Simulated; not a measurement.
# Br8Sr4, PBEsol with spin-orbit coupling: a self-consistent calculation at fixed positions

Program: an electronic-structure code (development build), plane waves with its own PAW datasets. The cell is a known structure type with other elements put in, at an estimated volume. It was generated, and needn't be a real material.

## Input

Lengths are in Å, energies in eV and positions fractional. Keys for the starting density, mixing and convergence are left out.

```yaml
crystal:
  lattice:
    - [8.151151, 0.0, 0.0]
    - [0.0, 4.881235, 0.0]
    - [0.0, 0.0, 9.769365]
  atoms:
    - { symbol: Br, position: [0.0284, 0.25, 0.8401] }
    - { symbol: Br, position: [0.4716, 0.75, 0.3401] }
    - { symbol: Br, position: [0.5284, 0.25, 0.6599] }
    - { symbol: Br, position: [0.9716, 0.75, 0.1599] }
    - { symbol: Sr, position: [0.2447, 0.25, 0.1149] }
    - { symbol: Sr, position: [0.2553, 0.75, 0.6149] }
    - { symbol: Sr, position: [0.7447, 0.25, 0.3851] }
    - { symbol: Sr, position: [0.7553, 0.75, 0.8851] }
    - { symbol: Br, position: [0.1422, 0.25, 0.4272] }
    - { symbol: Br, position: [0.3578, 0.75, 0.9272] }
    - { symbol: Br, position: [0.6422, 0.25, 0.0728] }
    - { symbol: Br, position: [0.8578, 0.75, 0.5728] }
kpoints:
  mp_grid: { grid: [3, 4, 2], shift: [0.0, 0.5, 0.0] }
magnetization:
  noncollinear: true
  spin_orbit: true
scf:
  occupations: { method: fermi_dirac }
hamiltonian:
  pseudopotentials: { kind: paw_fr }
  xc: pbesol
basis:
  ecutwfc: 420
```

## Result

- Free energy: -35891.1109 eV per cell, -2990.9259 eV per atom (its zero depends on the PAW datasets)
- Energy extrapolated to zero smearing: -35891.1109 eV per cell
- Valence electrons: 96
- k-points at the start of the run: 8
- Spin: spinor wavefunctions, with every site's spin moment under 0.01 μB

Electrons near each atom are the smooth valence density's integral over a sphere (radii in Å: Br 1.40, Sr 1.40). The spheres may overlap, only waves up to 11 Å⁻¹ are summed, and the values aren't ionic charges.

| Atom | Electrons |
|---|---|
| Br 1 | 6.06 |
| Br 2 | 6.06 |
| Br 3 | 6.06 |
| Br 4 | 6.06 |
| Sr 5 | 7.92 |
| Sr 6 | 7.92 |
| Sr 7 | 7.92 |
| Sr 8 | 7.92 |
| Br 9 | 6.10 |
| Br 10 | 6.10 |
| Br 11 | 6.10 |
| Br 12 | 6.10 |

Long-wave Fourier components of the smooth valence density, as its integral over the cell times exp(-iG·r), in electrons:

| h k l | d, Å | Re | Im |
|---|---|---|---|
| 0 0 2 | 4.885 | 7.46 | 0.00 |
| 0 1 1 | 4.367 | -9.37 | 0.00 |
| 0 1 -1 | 4.367 | 9.37 | 0.00 |
| 1 0 2 | 4.190 | -10.6 | 0.00 |
| 1 0 -2 | 4.190 | 10.6 | 0.00 |
| 2 0 0 | 4.076 | -11.6 | 0.00 |
| 1 1 1 | 3.849 | -7.54 | 0.00 |
| 1 1 -1 | 3.849 | -7.54 | 0.00 |
| 1 -1 1 | 3.849 | 7.54 | 0.00 |
| 1 -1 -1 | 3.849 | 7.54 | 0.00 |
| 2 0 1 | 3.761 | -3.36 | 0.00 |
| 2 0 -1 | 3.761 | 3.36 | 0.00 |
| 1 1 2 | 3.179 | 17.1 | 0.00 |
| 1 1 -2 | 3.179 | -17.1 | 0.00 |

This state isn't known to be the ground state.
